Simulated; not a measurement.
# PrYb3Sb4Ag4, r2SCAN: a self-consistent calculation at fixed positions

Program: an electronic-structure code (development build), plane waves with its own PAW datasets. The cell is a crystal's, with a point defect. It was generated, and needn't be a real material.

## Input

Lengths are in Å, energies in eV and positions fractional. Keys for the starting density, mixing and convergence are left out.

```yaml
crystal:
  lattice:
    - [7.741936, -0.007681, -0.262475]
    - [-0.004598, 4.598534, -0.03796]
    - [-0.286644, -0.069252, 8.368315]
  atoms:
    - { symbol: Pr, position: [0.023105, 0.249642, 0.690355] }
    - { symbol: Yb, position: [0.480136, 0.745261, 0.193108] }
    - { symbol: Yb, position: [0.516953, 0.263667, 0.810567] }
    - { symbol: Yb, position: [0.993058, 0.747916, 0.294263] }
    - { symbol: Sb, position: [0.265895, 0.255129, 0.394657] }
    - { symbol: Sb, position: [0.243254, 0.737783, 0.89943] }
    - { symbol: Sb, position: [0.758087, 0.251096, 0.122438] }
    - { symbol: Sb, position: [0.745357, 0.745055, 0.606274] }
    - { symbol: Ag, position: [0.140405, 0.257677, 0.066585] }
    - { symbol: Ag, position: [0.357367, 0.738049, 0.568703] }
    - { symbol: Ag, position: [0.651592, 0.220009, 0.433738] }
    - { symbol: Ag, position: [0.855673, 0.755736, 0.928865] }
kpoints:
  mp_grid: { grid: [3, 4, 2], shift: [0.5, 0.5, 0.5] }
magnetization:
  spin_polarized: false
scf:
  occupations: { method: fermi_dirac, width: 0.026 }
  lower_state_search: standard
hamiltonian:
  pseudopotentials: { kind: paw }
  xc: r2scan
basis:
  ecutwfc: 500
```

## Result

- Free energy: -104785.5294 eV per cell, -8732.1274 eV per atom (its zero depends on the PAW datasets)
- Energy extrapolated to zero smearing: -104785.4937 eV per cell
- Valence electrons: 221
- k-points at the start of the run: 12
- Spin: not polarised

Electrons near each atom are the smooth valence density's integral over a sphere (radii in Å: Pr 1.40, Yb 1.40, Sb 1.40, Ag 1.40). The spheres may overlap, only waves up to 11 Å⁻¹ are summed, and the values aren't ionic charges.

| Atom | Electrons |
|---|---|
| Pr 1 | 10.42 |
| Yb 2 | 22.04 |
| Yb 3 | 22.01 |
| Yb 4 | 22.03 |
| Sb 5 | 13.27 |
| Sb 6 | 13.28 |
| Sb 7 | 13.25 |
| Sb 8 | 13.26 |
| Ag 9 | 18.12 |
| Ag 10 | 18.12 |
| Ag 11 | 18.14 |
| Ag 12 | 18.09 |

Long-wave Fourier components of the smooth valence density, as its integral over the cell times exp(-iG·r), in electrons:

| h k l | d, Å | Re | Im |
|---|---|---|---|
| 0 0 1 | 8.353 | 5.09 | -11.9 |
| 1 0 0 | 7.728 | -10.6 | -0.12 |
| 1 0 -1 | 5.876 | 16.8 | 9.44 |
| 1 0 1 | 5.489 | 13.4 | -12.3 |
| 0 1 0 | 4.598 | -2.71 | 11.5 |
| 0 0 2 | 4.176 | -1.76 | 5.00 |
| 0 1 -1 | 4.057 | -11.1 | 0.24 |
| 0 1 1 | 4.000 | 5.74 | -4.29 |
| 1 -1 0 | 3.957 | -1.86 | -6.00 |
| 1 1 0 | 3.947 | 3.64 | 15.6 |
| 2 0 0 | 3.864 | 5.16 | 2.12 |
| 1 0 -2 | 3.784 | 3.73 | -6.39 |
| 1 1 -1 | 3.638 | 3.98 | -4.05 |
| 1 -1 -1 | 3.604 | -2.37 | -3.39 |

This state isn't known to be the ground state.
